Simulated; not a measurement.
# Hg4Nd2, a composed functional: a self-consistent calculation at fixed positions

Program: an electronic-structure code (development build), plane waves with its own PAW datasets. The cell is a known structure type with other elements put in, at an estimated volume. It was generated, and needn't be a real material.

## Input

Lengths are in Å, energies in eV and positions fractional. Keys for the starting density, mixing and convergence are left out.

```yaml
crystal:
  lattice:
    - [-2.591097, 4.175516, 4.258372]
    - [5.182194, 0.0, 0.0]
    - [2.591097, 4.175516, -4.258372]
  atoms:
    - { symbol: Hg, position: [0.21, 0.159, 0.892] }
    - { symbol: Hg, position: [0.608, 0.159, 0.29] }
    - { symbol: Hg, position: [0.79, 0.841, 0.108] }
    - { symbol: Hg, position: [0.392, 0.841, 0.71] }
    - { symbol: Nd, position: [0.797, 0.547, 0.703] }
    - { symbol: Nd, position: [0.203, 0.453, 0.297] }
kpoints:
  mp_grid: { grid: [2, 2, 2], shift: [0, 0, 0] }
magnetization:
  spin_polarized: false
scf:
  occupations: { method: fermi_dirac }
hamiltonian:
  pseudopotentials: { kind: paw }
  xc:
    exchange: pbe
    correlation: pbe
    exx: { coeff: 0.128, omega: 0.304 }
basis:
  ecutwfc: 420
```

## Result

The hybrid ran on the mesh above. Its free energy and density were then corrected to a 3×4×3 mesh, by adding the change that a PBE run showed between the two meshes.

- Free energy: -69921.3077 eV per cell, -11653.5513 eV per atom (its zero depends on the PAW datasets)
- Valence electrons: 108
- Spin: not polarised

Electrons near each atom are the smooth valence density's integral over a sphere (radii in Å: Hg 1.40, Nd 1.40). The spheres may overlap, only waves up to 11 Å⁻¹ are summed, and the values aren't ionic charges.

| Atom | Electrons |
|---|---|
| Hg 1 | 18.58 |
| Hg 2 | 18.58 |
| Hg 3 | 18.58 |
| Hg 4 | 18.58 |
| Nd 5 | 11.39 |
| Nd 6 | 11.39 |

Long-wave Fourier components of the smooth valence density, as its integral over the cell times exp(-iG·r), in electrons:

| h k l | d, Å | Re | Im |
|---|---|---|---|
| 0 0 1 | 5.963 | 12.2 | 0.00 |
| 1 0 0 | 5.963 | -12.2 | 0.00 |
| 0 1 0 | 4.427 | 16.5 | 0.00 |
| 1 -1 -1 | 4.427 | 16.5 | 0.00 |
| 1 0 -1 | 4.258 | -10.8 | 0.00 |
| 1 0 1 | 4.176 | 31.8 | 0.00 |
| 0 1 -1 | 3.061 | 22.0 | 0.00 |
| 1 1 0 | 3.061 | -22.0 | 0.00 |
| 1 -1 -2 | 3.061 | 22.0 | 0.00 |
| 2 -1 -1 | 3.061 | -22.0 | 0.00 |
| 0 1 2 | 3.038 | 34.6 | 0.00 |
| 1 1 1 | 3.038 | 34.6 | 0.00 |
| 1 -1 1 | 3.038 | 34.6 | 0.00 |
| 2 -1 0 | 3.038 | 34.6 | 0.00 |

This state isn't known to be the ground state.
